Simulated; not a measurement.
# F6SSn, r2SCAN: a self-consistent calculation at fixed positions

Program: an electronic-structure code (development build), plane waves with its own PAW datasets. The cell is a known structure type with other elements put in, at an estimated volume. It was generated, and needn't be a real material.

## Input

Lengths are in Å, energies in eV and positions fractional. Keys for the starting density, mixing and convergence are left out.

```yaml
crystal:
  lattice:
    - [5.37066, 0.0, 0.0]
    - [-2.68533, 4.65113, 0.0]
    - [0.0, -3.10075, 4.786628]
  atoms:
    - { symbol: F, position: [0.421, 0.23, 0.249] }
    - { symbol: F, position: [0.019, 0.44, 0.249] }
    - { symbol: F, position: [0.809, 0.828, 0.249] }
    - { symbol: F, position: [0.579, 0.77, 0.751] }
    - { symbol: F, position: [0.981, 0.56, 0.751] }
    - { symbol: F, position: [0.191, 0.172, 0.751] }
    - { symbol: S, position: [0.5, 0.0, 0.5] }
    - { symbol: Sn, position: [0.0, 0.0, 0.0] }
kpoints:
  mp_grid: { grid: [4, 5, 4], shift: [0.5, 0.0, 0.5] }
magnetization:
  spin_polarized: false
scf:
  occupations: { method: fermi_dirac, width: 0.0468 }
  lower_state_search: "off"
hamiltonian:
  pseudopotentials: { kind: paw }
  xc: r2scan
basis:
  ecutwfc: 500
```

## Result

- Free energy: -11797.1461 eV per cell, -1474.6433 eV per atom (its zero depends on the PAW datasets)
- Energy extrapolated to zero smearing: -11797.0968 eV per cell
- Valence electrons: 62
- k-points at the start of the run: 40
- Spin: not polarised

Electrons near each atom are the smooth valence density's integral over a sphere (radii in Å: F 0.96, S 1.32, Sn 1.40). The spheres may overlap, only waves up to 11 Å⁻¹ are summed, and the values aren't ionic charges.

| Atom | Electrons |
|---|---|
| F 1 | 6.64 |
| F 2 | 6.64 |
| F 3 | 6.64 |
| F 4 | 6.64 |
| F 5 | 6.64 |
| F 6 | 6.64 |
| S 7 | 4.39 |
| Sn 8 | 12.36 |

Long-wave Fourier components of the smooth valence density, as its integral over the cell times exp(-iG·r), in electrons:

| h k l | d, Å | Re | Im |
|---|---|---|---|
| 0 0 1 | 4.787 | 6.91 | 0.00 |
| 0 1 -1 | 4.425 | 12.4 | 0.00 |
| 1 0 0 | 4.425 | 12.4 | 0.00 |
| 1 -1 0 | 4.425 | 12.4 | 0.00 |
| 0 1 0 | 3.904 | 8.63 | 0.00 |
| 1 0 -1 | 3.904 | 8.63 | 0.00 |
| 1 -1 1 | 3.904 | 8.63 | 0.00 |
| 0 1 -2 | 2.842 | 13.2 | 0.00 |
| 1 0 1 | 2.842 | 13.2 | 0.00 |
| 1 -1 -1 | 2.842 | 13.2 | 0.00 |
| 1 1 -1 | 2.685 | -4.29 | 0.00 |
| 1 -2 1 | 2.685 | -4.29 | 0.00 |
| 2 -1 0 | 2.685 | -4.29 | 0.00 |
| 1 0 -2 | 2.444 | 0.70 | 0.00 |

This state isn't known to be the ground state.
